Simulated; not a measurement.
# O5BaCo2, PBE +U: a self-consistent calculation at fixed positions

Program: an electronic-structure code (development build), plane waves with its own PAW datasets. The cell is a crystal's, with a point defect. It was generated, and needn't be a real material.

## Input

Lengths are in Å, energies in eV and positions fractional. Keys for the starting density, mixing and convergence are left out.

```yaml
crystal:
  lattice:
    - [3.979455, -0.016596, -0.076821]
    - [-0.016468, 3.975111, 0.011831]
    - [-0.146098, 0.022675, 7.567546]
  symmetry: { detect: false, time_reversal: true }
  atoms:
    - { symbol: O, position: [0.003199, 0.988081, 0.495981] }
    - { symbol: O, position: [0.496617, 0.997075, 0.198546] }
    - { symbol: O, position: [0.502254, 0.999789, 0.800089] }
    - { symbol: O, position: [0.000409, 0.495396, 0.195544] }
    - { symbol: O, position: [0.997116, 0.509349, 0.801187] }
    - { symbol: Ba, position: [0.500552, 0.499676, 0.495262] }
    - { symbol: Co, position: [0.002781, 0.003127, 0.243595], spin: 3.0 }
    - { symbol: Co, position: [0.983253, 0.002216, 0.753229], spin: -3.0 }
kpoints:
  mp_grid: { grid: [5, 5, 3], shift: [0.5, 0.0, 0.5] }
magnetization:
  spin_polarized: true
scf:
  occupations: { method: fermi_dirac }
  lower_state_search: "off"
hamiltonian:
  pseudopotentials: { kind: paw }
  xc: pbe
  hubbard:
    projectors: all-electron-ortho-atomic
    sites:
      - { l: p, u_eff: 0.0, site: 0 }
      - { l: p, u_eff: 0.0, site: 1 }
      - { l: p, u_eff: 0.0, site: 2 }
      - { l: p, u_eff: 0.0, site: 3 }
      - { l: p, u_eff: 0.0, site: 4 }
      - { l: d, u_eff: 2.83, site: 6 }
      - { l: d, u_eff: 2.83, site: 7 }
    v: [{ species: [Co, O], l: [d, p], v: 0.66, r_cut: 2.293 }]
basis:
  ecutwfc: 420
```

## Result

- Free energy: -19031.4981 eV per cell, -2378.9373 eV per atom (its zero depends on the PAW datasets)
- Energy extrapolated to zero smearing: -19031.4272 eV per cell
- Valence electrons: 74
- k-points at the start of the run: 38
- Spin: collinear
- Total spin moment of the cell: about 0.0 μB

Electrons near each atom are the smooth valence density's integral over a sphere (radii in Å: O 0.95, Ba 1.40, Co 1.39). The spheres may overlap, only waves up to 11 Å⁻¹ are summed, and the values aren't ionic charges. The spin moments are the program's own, from other spheres that don't overlap.

| Atom | Electrons | Spin moment, μB |
|---|---|---|
| O 1 | 5.66 | 0.01 |
| O 2 | 5.45 | 0.50 |
| O 3 | 5.45 | -0.52 |
| O 4 | 5.45 | 0.51 |
| O 5 | 5.44 | -0.51 |
| Ba 6 | 7.37 | 0.00 |
| Co 7 | 16.71 | 2.43 |
| Co 8 | 16.65 | -2.45 |

Long-wave Fourier components of the smooth valence density, as its integral over the cell times exp(-iG·r), in electrons:

| h k l | d, Å | Re | Im |
|---|---|---|---|
| 0 0 1 | 7.563 | -5.50 | -0.33 |
| 1 0 0 | 3.977 | 27.4 | 1.18 |
| 0 1 0 | 3.975 | 27.5 | 0.17 |
| 0 0 2 | 3.782 | -33.0 | -0.22 |
| 1 0 -1 | 3.577 | 2.29 | 0.14 |
| 0 1 1 | 3.527 | -0.32 | -0.29 |
| 0 1 -1 | 3.510 | 0.46 | -0.28 |
| 1 0 1 | 3.466 | -1.67 | 0.08 |
| 1 -1 0 | 2.823 | 14.2 | 0.89 |
| 1 1 0 | 2.800 | 14.2 | 0.83 |
| 1 0 -2 | 2.795 | -22.1 | -0.65 |
| 0 1 2 | 2.748 | -22.6 | 0.20 |
| 0 1 -2 | 2.732 | -22.1 | 0.90 |
| 1 0 2 | 2.689 | -21.9 | -1.63 |

This state isn't known to be the ground state.
